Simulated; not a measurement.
# LiZnP, r2SCAN: a self-consistent calculation at fixed positions

Program: an electronic-structure code (development build), plane waves with its own PAW datasets. The cell matches entry 1538772 of the Crystallography Open Database, at 0.979 times its volume per atom.

## Input

Lengths are in Å, energies in eV and positions fractional. Keys for the starting density, mixing and convergence are left out.

```yaml
crystal:
  lattice:
    - [0.0, 2.869504, 2.869504]
    - [2.869504, 0.0, 2.869504]
    - [2.869504, 2.869504, 0.0]
  atoms:
    - { symbol: Li, position: [0.75, 0.75, 0.75] }
    - { symbol: Zn, position: [0.25, 0.25, 0.25] }
    - { symbol: P, position: [0.0, 0.0, 0.0] }
kpoints:
  mp_grid: { grid: [5, 5, 5], shift: [0.0, 0.0, 0.0] }
magnetization:
  spin_polarized: false
scf:
  occupations: { method: tetrahedron }
  lower_state_search: "off"
hamiltonian:
  pseudopotentials: { kind: paw }
  xc: r2scan
basis:
  ecutwfc: 500
```

## Result

- Free energy: -4291.9134 eV per cell, -1430.6378 eV per atom (its zero depends on the PAW datasets)
- Valence electrons: 20
- k-points at the start of the run: 10
- Spin: not polarised

Electrons near each atom are the smooth valence density's integral over a sphere (radii in Å: Li 1.40, Zn 1.40, P 1.39). The spheres may overlap, only waves up to 11 Å⁻¹ are summed, and the values aren't ionic charges.

| Atom | Electrons |
|---|---|
| Li 1 | 2.92 |
| Zn 2 | 11.33 |
| P 3 | 4.65 |

Long-wave Fourier components of the smooth valence density, as its integral over the cell times exp(-iG·r), in electrons:

| h k l | d, Å | Re | Im |
|---|---|---|---|
| 0 1 0 | 3.313 | 2.24 | -6.91 |
| 1 0 0 | 3.313 | 2.24 | -6.91 |
| 0 0 1 | 3.313 | 2.24 | -6.91 |
| 1 1 1 | 3.313 | 2.24 | 6.91 |
| 0 1 1 | 2.869 | -8.38 | 0.00 |
| 1 0 1 | 2.869 | -8.38 | 0.00 |
| 1 1 0 | 2.869 | -8.38 | 0.00 |
| 0 1 -1 | 2.029 | 8.28 | 0.00 |
| 1 0 -1 | 2.029 | 8.28 | 0.00 |
| 1 1 2 | 2.029 | 8.28 | 0.00 |
| 1 2 1 | 2.029 | 8.28 | 0.00 |
| 1 -1 0 | 2.029 | 8.28 | 0.00 |
| 2 1 1 | 2.029 | 8.28 | 0.00 |
| 0 2 1 | 1.730 | -0.09 | 4.25 |

This state isn't known to be the ground state.
